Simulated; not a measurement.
# Na4, a composed functional: a self-consistent calculation at fixed positions

Program: an electronic-structure code (development build), plane waves with its own PAW datasets. The cell is strained, with displaced atoms. It was generated, and needn't be a real material.

## Input

Lengths are in Å, energies in eV and positions fractional. Keys for the starting density, mixing and convergence are left out.

```yaml
crystal:
  lattice:
    - [-2.099032, 6.291489, 2.096105]
    - [6.295384, -2.099096, 2.100189]
    - [2.095229, 2.095293, -2.094297]
  atoms:
    - { symbol: Na, position: [0.993209, 0.986111, 0.04886] }
    - { symbol: Na, position: [0.024426, 0.477158, 0.461867] }
    - { symbol: Na, position: [0.462849, 0.001134, 0.532034] }
    - { symbol: Na, position: [0.463164, 0.460101, 0.962427] }
kpoints:
  mp_grid: { grid: [2, 2, 3], shift: [0, 0, 0] }
magnetization:
  spin_polarized: false
scf:
  occupations: { method: fermi_dirac }
hamiltonian:
  pseudopotentials: { kind: paw }
  xc: { preset: r2scan0, exx: 0.341 }
basis:
  ecutwfc: 500
```

## Result

The hybrid ran on the mesh above. Its free energy and density were then corrected to a 3×3×5 mesh, by adding the change that an r2SCAN run showed between the two meshes.

- Free energy: -5952.9201 eV per cell, -1488.2300 eV per atom (its zero depends on the PAW datasets)
- Valence electrons: 36
- k-points at the start of the run: 8
- Spin: not polarised

Electrons near each atom are the smooth valence density's integral over a sphere (radii in Å: Na 1.40). The spheres may overlap, only waves up to 11 Å⁻¹ are summed, and the values aren't ionic charges.

| Atom | Electrons |
|---|---|
| Na 1 | 8.21 |
| Na 2 | 8.21 |
| Na 3 | 8.21 |
| Na 4 | 8.22 |

Long-wave Fourier components of the smooth valence density, as its integral over the cell times exp(-iG·r), in electrons:

| h k l | d, Å | Re | Im |
|---|---|---|---|
| 0 1 0 | 5.935 | 0.30 | -2.53 |
| 1 -1 0 | 5.934 | 0.56 | -0.08 |
| 1 0 0 | 5.931 | 0.33 | -4.62 |
| 1 -2 0 | 3.427 | -0.26 | -3.64 |
| 1 1 0 | 3.425 | -0.65 | 2.56 |
| 2 -1 0 | 3.425 | 0.08 | 4.63 |
| 0 1 1 | 3.422 | 0.29 | -0.72 |
| 1 0 1 | 3.422 | 0.53 | -5.30 |
| 0 0 1 | 3.421 | -0.19 | -0.73 |
| 0 2 0 | 2.968 | 25.2 | 6.10 |
| 2 -2 0 | 2.967 | 24.5 | -1.48 |
| 2 0 0 | 2.966 | 24.7 | 4.48 |
| 1 1 1 | 2.965 | 24.5 | 4.85 |
| 1 -1 1 | 2.964 | 25.8 | -0.97 |

This state isn't known to be the ground state.
